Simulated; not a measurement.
# MnCrF5, BLYP: a self-consistent calculation at fixed positions

Program: an electronic-structure code (development build), plane waves with its own PAW datasets. The cell is a crystal's, with a point defect. It was generated, and needn't be a real material.

## Input

Lengths are in Å, energies in eV and positions fractional. Keys for the starting density, mixing and convergence are left out.

```yaml
crystal:
  lattice:
    - [2.450137, 4.249667, 0.002161]
    - [-2.479907, 4.266854, 0.006427]
    - [0.00603, -2.834315, 4.483047]
  atoms:
    - { symbol: Mn, position: [0.49384, 0.502136, 0.502222], spin: 4.5, spin_axis: [0.00114, -0.53439, 0.84524] }
    - { symbol: Cr, position: [0.005215, 0.988206, 0.994282], spin: -3, spin_axis: [0.00114, -0.53439, 0.84524] }
    - { symbol: F, position: [0.228516, 0.619848, 0.773908] }
    - { symbol: F, position: [0.632079, 0.932128, 0.786258] }
    - { symbol: F, position: [0.780224, 0.37366, 0.225867] }
    - { symbol: F, position: [0.068378, 0.779736, 0.228181] }
    - { symbol: F, position: [0.369394, 0.068418, 0.233345] }
kpoints:
  mp_grid: { grid: [5, 5, 4], shift: [0.5, 0.0, 0.5] }
magnetization:
  noncollinear: true
  spin_orbit: false
scf:
  occupations: { method: fermi_dirac }
hamiltonian:
  pseudopotentials: { kind: paw }
  xc: blyp
basis:
  ecutwfc: 420
```

## Result

- Free energy: -11347.1133 eV per cell, -1621.0162 eV per atom (its zero depends on the PAW datasets)
- Energy extrapolated to zero smearing: -11347.1018 eV per cell
- Valence electrons: 64
- k-points at the start of the run: 50
- Spin: spinor wavefunctions
- Total spin moment of the cell: about (0.0, -1.1, 1.7) μB

Electrons near each atom are the smooth valence density's integral over a sphere (radii in Å: Mn 1.40, Cr 1.40, F 0.96). The spheres may overlap, only waves up to 11 Å⁻¹ are summed, and the values aren't ionic charges. The spin moments are the program's own, under a smooth weight round each atom that overlaps its neighbours', so an atom can show some of a neighbour's spin and they needn't add up to the total.

| Atom | Electrons | Spin moment (x, y, z), μB |
|---|---|---|
| Mn 1 | 13.88 | 0.01, -2.24, 3.54 |
| Cr 2 | 15.60 | 0.00, 1.28, -2.02 |
| F 3 | 6.78 | 0.00, 0.06, -0.10 |
| F 4 | 6.79 | 0.00, 0.10, -0.17 |
| F 5 | 6.75 | 0.00, 0.05, -0.08 |
| F 6 | 6.75 | 0.00, 0.04, -0.07 |
| F 7 | 6.78 | 0.00, 0.09, -0.14 |

Long-wave Fourier components of the smooth valence density, as its integral over the cell times exp(-iG·r), in electrons:

| h k l | d, Å | Re | Im |
|---|---|---|---|
| 0 0 1 | 4.486 | 3.84 | -5.99 |
| 0 1 0 | 4.081 | 2.47 | 6.92 |
| 1 1 -1 | 4.058 | 8.49 | 3.98 |
| 1 0 0 | 4.055 | -1.91 | -3.42 |
| 0 1 -1 | 3.607 | 29.5 | 2.87 |
| 1 1 0 | 3.602 | 20.6 | 5.63 |
| 1 0 -1 | 3.596 | 20.4 | 5.73 |
| 0 1 1 | 2.648 | 12.2 | 0.41 |
| 1 0 1 | 2.638 | 18.2 | -4.38 |
| 1 1 -2 | 2.637 | 21.1 | -1.78 |
| 1 2 -1 | 2.467 | 8.29 | -2.12 |
| 1 -1 0 | 2.465 | 5.20 | -4.77 |
| 2 1 -1 | 2.453 | 4.08 | 4.69 |
| 1 1 1 | 2.277 | -8.50 | -1.24 |

This state isn't known to be the ground state.
